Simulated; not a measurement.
# Bi2Cl4Cu2S2, PBE: a self-consistent calculation at fixed positions

Program: an electronic-structure code (development build), plane waves with its own PAW datasets. The cell is strained, with displaced atoms. It was generated, and needn't be a real material.

## Input

Lengths are in Å, energies in eV and positions fractional. Keys for the starting density, mixing and convergence are left out.

```yaml
crystal:
  lattice:
    - [3.880301, -0.066242, -0.007515]
    - [2.046848, -6.266507, 0.024928]
    - [0.016277, 0.038575, -8.404263]
  atoms:
    - { symbol: Bi, position: [0.242476, 0.439241, 0.754877] }
    - { symbol: Bi, position: [0.696071, 0.621841, 0.246984] }
    - { symbol: Cl, position: [0.34994, 0.299908, 0.424192] }
    - { symbol: Cl, position: [0.61376, 0.687164, 0.929638] }
    - { symbol: Cl, position: [0.636802, 0.732969, 0.545859] }
    - { symbol: Cl, position: [0.344662, 0.336012, 0.050321] }
    - { symbol: Cu, position: [0.064573, 0.976605, 0.491141] }
    - { symbol: Cu, position: [0.004545, 0.989801, 0.021385] }
    - { symbol: S, position: [0.932555, 0.110951, 0.755587] }
    - { symbol: S, position: [0.114468, 0.848229, 0.229588] }
kpoints:
  mp_grid: { grid: [5, 3, 2], shift: [0.0, 0.5, 0.5] }
magnetization:
  spin_polarized: false
scf:
  occupations: { method: fermi_dirac }
  lower_state_search: "off"
hamiltonian:
  pseudopotentials: { kind: paw }
  xc: pbe
basis:
  ecutwfc: 420
```

## Result

- Free energy: -44168.8989 eV per cell, -4416.8899 eV per atom (its zero depends on the PAW datasets)
- Energy extrapolated to zero smearing: -44168.8928 eV per cell
- Valence electrons: 108
- k-points at the start of the run: 15
- Spin: not polarised

Electrons near each atom are the smooth valence density's integral over a sphere (radii in Å: Bi 1.40, Cl 1.28, Cu 1.40, S 1.32). The spheres may overlap, only waves up to 11 Å⁻¹ are summed, and the values aren't ionic charges.

| Atom | Electrons |
|---|---|
| Bi 1 | 12.61 |
| Bi 2 | 12.91 |
| Cl 3 | 6.19 |
| Cl 4 | 6.28 |
| Cl 5 | 6.29 |
| Cl 6 | 6.26 |
| Cu 7 | 18.47 |
| Cu 8 | 18.75 |
| S 9 | 5.29 |
| S 10 | 5.96 |

Long-wave Fourier components of the smooth valence density, as its integral over the cell times exp(-iG·r), in electrons:

| h k l | d, Å | Re | Im |
|---|---|---|---|
| 0 0 1 | 8.404 | 1.43 | -3.79 |
| 0 1 0 | 6.231 | 13.4 | 9.07 |
| 0 1 -1 | 5.027 | -13.9 | 2.58 |
| 0 1 1 | 4.983 | 8.78 | -5.50 |
| 0 0 2 | 4.202 | 17.8 | -0.75 |
| 1 1 0 | 3.740 | 21.1 | -3.45 |
| 1 0 0 | 3.668 | 22.0 | -9.09 |
| 0 1 -2 | 3.499 | 35.0 | 4.35 |
| 0 1 2 | 3.469 | 38.3 | -3.17 |
| 1 1 1 | 3.418 | -6.70 | 1.89 |
| 1 1 -1 | 3.415 | 12.1 | 7.17 |
| 1 0 1 | 3.370 | 9.82 | 5.10 |
| 1 0 -1 | 3.353 | -7.41 | 3.81 |
| 0 2 0 | 3.115 | 23.7 | 5.61 |

This state isn't known to be the ground state.
